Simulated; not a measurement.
# TbO2, PBE +U with spin-orbit coupling: a self-consistent calculation at fixed positions

Program: an electronic-structure code (development build), plane waves with its own PAW datasets. The cell is a known structure type with other elements put in, at an estimated volume. It was generated, and needn't be a real material.

## Input

Lengths are in Å, energies in eV and positions fractional. Keys for the starting density, mixing and convergence are left out.

```yaml
crystal:
  lattice:
    - [0.0, 2.54566021, 2.54566021]
    - [2.54566021, 0.0, 2.54566021]
    - [2.54566021, 2.54566021, 0.0]
  atoms:
    - { symbol: Tb, position: [0.0, 0.0, 0.0] }
    - { symbol: O, position: [0.25, 0.25, 0.25] }
    - { symbol: O, position: [0.75, 0.75, 0.75] }
kpoints:
  mp_grid: { grid: [6, 6, 6], shift: [0.0, 0.0, 0.0] }
magnetization:
  noncollinear: true
  spin_orbit: true
scf:
  occupations: { method: gaussian, width: 0.0151 }
hamiltonian:
  pseudopotentials: { kind: paw_fr }
  xc: pbe
  hubbard:
    projectors: all-electron-ortho-atomic
    sites: [{ species: Tb, l: f, u_eff: 5.95 }]
basis:
  ecutwfc: 420
```

## Result

- Free energy: -11086.0317 eV per cell, -3695.3439 eV per atom (its zero depends on the PAW datasets)
- Energy extrapolated to zero smearing: -11086.0313 eV per cell
- Valence electrons: 31
- k-points at the start of the run: 112 (the crystal's symmetry wasn't imposed)
- Spin: spinor wavefunctions, with every site's spin moment under 0.01 μB

Electrons near each atom are the smooth valence density's integral over a sphere (radii in Å: Tb 1.40, O 0.95). The spheres may overlap, only waves up to 11 Å⁻¹ are summed, and the values aren't ionic charges.

| Atom | Electrons |
|---|---|
| Tb 1 | 17.31 |
| O 2 | 5.73 |
| O 3 | 5.73 |

Eigenvalues of the Hubbard occupation matrices (spin and orbital together):

- Tb 1 4f: 0.02 0.02 0.02 0.02 0.05 0.05 0.97 0.97 0.99 0.99 0.99 0.99 1.00 1.00

Long-wave Fourier components of the smooth valence density, as its integral over the cell times exp(-iG·r), in electrons:

| h k l | d, Å | Re | Im |
|---|---|---|---|
| 0 0 1 | 2.939 | 11.4 | 0.00 |
| 0 1 0 | 2.939 | 11.4 | 0.00 |
| 1 0 0 | 2.939 | 11.4 | 0.00 |
| 1 1 1 | 2.939 | 11.4 | 0.00 |
| 0 1 1 | 2.546 | 2.04 | 0.00 |
| 1 0 1 | 2.546 | 2.04 | 0.00 |
| 1 1 0 | 2.546 | 2.04 | 0.00 |
| 0 1 -1 | 1.800 | 11.6 | 0.00 |
| 1 0 -1 | 1.800 | 11.6 | 0.00 |
| 1 1 2 | 1.800 | 11.7 | 0.00 |
| 1 2 1 | 1.800 | 11.7 | 0.00 |
| 1 -1 0 | 1.800 | 11.6 | 0.00 |
| 2 1 1 | 1.800 | 11.7 | 0.00 |
| 0 1 2 | 1.535 | 4.79 | 0.00 |

A later search on this cell and these settings reached a state 1826 meV per atom lower, so the state above isn't the ground state. An open f shell has many self-consistent states, and a run often ends in a higher one.
